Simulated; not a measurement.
# O8Ni4Mn2, r2SCAN: a self-consistent calculation at fixed positions

Program: an electronic-structure code (development build), plane waves with its own PAW datasets. The cell is a known structure type with other elements put in, at an estimated volume. It was generated, and needn't be a real material.

## Input

Lengths are in Å, energies in eV and positions fractional. Keys for the starting density, mixing and convergence are left out.

```yaml
crystal:
  lattice:
    - [0.0, 4.19378555, 4.19378555]
    - [4.19378555, 0.0, 4.19378555]
    - [4.19378555, 4.19378555, 0.0]
  atoms:
    - { symbol: O, position: [0.2639, 0.2639, 0.2639] }
    - { symbol: O, position: [0.2917, 0.7361, 0.7361] }
    - { symbol: O, position: [0.2639, 0.2639, 0.7083] }
    - { symbol: O, position: [0.7361, 0.2917, 0.7361] }
    - { symbol: O, position: [0.7083, 0.2639, 0.2639] }
    - { symbol: O, position: [0.7361, 0.7361, 0.7361] }
    - { symbol: O, position: [0.2639, 0.7083, 0.2639] }
    - { symbol: O, position: [0.7361, 0.7361, 0.2917] }
    - { symbol: Ni, position: [0.5, 0.5, 0.5] }
    - { symbol: Ni, position: [0.0, 0.5, 0.5] }
    - { symbol: Ni, position: [0.5, 0.5, 0.0] }
    - { symbol: Ni, position: [0.5, 0.0, 0.5] }
    - { symbol: Mn, position: [0.125, 0.125, 0.125] }
    - { symbol: Mn, position: [0.875, 0.875, 0.875] }
kpoints:
  mp_grid: { grid: [4, 4, 4], shift: [0.0, 0.0, 0.0] }
magnetization:
  spin_polarized: false
scf:
  occupations: { method: gaussian, width: 0.0425 }
  lower_state_search: "off"
hamiltonian:
  pseudopotentials: { kind: paw }
  xc: r2scan
basis:
  ecutwfc: 500
```

## Result

- Free energy: -35729.2938 eV per cell, -2552.0924 eV per atom (its zero depends on the PAW datasets)
- Energy extrapolated to zero smearing: -35729.2866 eV per cell
- Valence electrons: 150
- k-points at the start of the run: 8
- Spin: not polarised

Electrons near each atom are the smooth valence density's integral over a sphere (radii in Å: O 0.95, Ni 1.38, Mn 1.40). The spheres may overlap, only waves up to 11 Å⁻¹ are summed, and the values aren't ionic charges.

| Atom | Electrons |
|---|---|
| O 1 | 5.65 |
| O 2 | 5.65 |
| O 3 | 5.65 |
| O 4 | 5.65 |
| O 5 | 5.65 |
| O 6 | 5.65 |
| O 7 | 5.65 |
| O 8 | 5.65 |
| Ni 9 | 18.13 |
| Ni 10 | 18.13 |
| Ni 11 | 18.13 |
| Ni 12 | 18.13 |
| Mn 13 | 14.39 |
| Mn 14 | 14.39 |

Long-wave Fourier components of the smooth valence density, as its integral over the cell times exp(-iG·r), in electrons:

| h k l | d, Å | Re | Im |
|---|---|---|---|
| 0 0 1 | 4.843 | -19.4 | 0.00 |
| 0 1 0 | 4.843 | -19.4 | 0.00 |
| 1 0 0 | 4.843 | -19.4 | 0.00 |
| 1 1 1 | 4.843 | 19.4 | 0.00 |
| 0 1 -1 | 2.966 | 21.4 | 0.00 |
| 1 0 -1 | 2.966 | 21.4 | 0.00 |
| 1 1 2 | 2.966 | -21.4 | 0.00 |
| 1 2 1 | 2.966 | -21.4 | 0.00 |
| 1 -1 0 | 2.966 | 21.4 | 0.00 |
| 2 1 1 | 2.966 | -21.4 | 0.00 |
| 0 1 2 | 2.529 | -36.4 | 0.00 |
| 0 2 1 | 2.529 | -36.4 | 0.00 |
| 1 0 2 | 2.529 | -36.4 | 0.00 |
| 1 1 -1 | 2.529 | 36.4 | 0.00 |

This state isn't known to be the ground state.
